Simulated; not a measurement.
# Y2Ge2K2S8, PBE: a self-consistent calculation at fixed positions

Program: an electronic-structure code (development build), plane waves with its own PAW datasets. The cell is a slab in vacuum. It was generated, and needn't be a real material.

## Input

Lengths are in Å, energies in eV and positions fractional. Keys for the starting density, mixing and convergence are left out.

```yaml
crystal:
  lattice:
    - [6.790957, 0.0, 0.0]
    - [0.007101, 6.551148, 0.0]
    - [0.0, 0.0, 24.20327579]
  atoms:
    - { symbol: "Y", position: [0.120065, 0.466489, 0.44810331] }
    - { symbol: "Y", position: [0.657043, 0.996845, 0.40594604] }
    - { symbol: Ge, position: [0.575829, 0.502831, 0.50188466] }
    - { symbol: Ge, position: [0.202495, 0.017254, 0.36628607] }
    - { symbol: K, position: [0.945276, 0.451861, 0.62824638] }
    - { symbol: K, position: [0.457557, 0.96108, 0.56738099] }
    - { symbol: S, position: [0.323021, 0.514856, 0.52915401] }
    - { symbol: S, position: [0.03563, 0.026717, 0.64880787] }
    - { symbol: S, position: [0.834111, 0.743539, 0.50225166] }
    - { symbol: S, position: [0.941119, 0.284922, 0.35706255] }
    - { symbol: S, position: [0.759372, 0.278394, 0.49501248] }
    - { symbol: S, position: [0.023171, 0.741013, 0.35119213] }
    - { symbol: S, position: [0.478523, 0.568798, 0.39970611] }
    - { symbol: S, position: [0.305146, 0.985146, 0.46286195] }
kpoints:
  mp_grid: { grid: [3, 3, 1], shift: [0.0, 0.0, 0.0] }
magnetization:
  spin_polarized: false
scf:
  occupations: { method: fermi_dirac }
  lower_state_search: "off"
hamiltonian:
  pseudopotentials: { kind: paw }
  xc: pbe
efield:
  axis: 3
  dipole_correction: true
  amplitude: 0.194
basis:
  ecutwfc: 420
```

## Result

- Free energy: -26587.3721 eV per cell, -1899.0980 eV per atom (its zero depends on the PAW datasets)
- Energy extrapolated to zero smearing: -26587.1706 eV per cell
- Valence electrons: 116
- k-points at the start of the run: 5
- Spin: not polarised

Electrons near each atom are the smooth valence density's integral over a sphere (radii in Å: Y 1.40, Ge 1.40, K 1.40, S 1.32). The spheres may overlap, only waves up to 11 Å⁻¹ are summed, and the values aren't ionic charges.

| Atom | Electrons |
|---|---|
| Y 1 | 8.83 |
| Y 2 | 8.62 |
| Ge 3 | 14.11 |
| Ge 4 | 12.87 |
| K 5 | 7.81 |
| K 6 | 7.84 |
| S 7 | 5.93 |
| S 8 | 5.00 |
| S 9 | 5.25 |
| S 10 | 5.20 |
| S 11 | 5.68 |
| S 12 | 5.24 |
| S 13 | 5.21 |
| S 14 | 5.29 |

Long-wave Fourier components of the smooth valence density, as the integral over the cell of the density times exp(-iG·r), in electrons:

| h k l | d, Å | Re | Im |
|---|---|---|---|
| 0 0 1 | 24.203 | -95.6 | -18.3 |
| 0 0 2 | 12.102 | 48.4 | 25.8 |
| 0 0 3 | 8.068 | -5.00 | -19.8 |
| 1 0 0 | 6.791 | 2.90 | -5.18 |
| 0 1 0 | 6.551 | -1.60 | -0.77 |
| 1 0 1 | 6.538 | -2.25 | 1.49 |
| 1 0 -1 | 6.538 | 11.1 | 2.94 |
| 0 1 1 | 6.324 | 7.28 | -7.55 |
| 0 1 -1 | 6.324 | 4.63 | 7.54 |
| 0 0 4 | 6.051 | -12.0 | 6.14 |
| 1 0 2 | 5.922 | -10.7 | 5.80 |
| 1 0 -2 | 5.922 | -28.2 | 3.20 |
| 0 1 2 | 5.761 | -16.7 | 12.0 |
| 0 1 -2 | 5.761 | -14.7 | -8.48 |

This state isn't known to be the ground state.
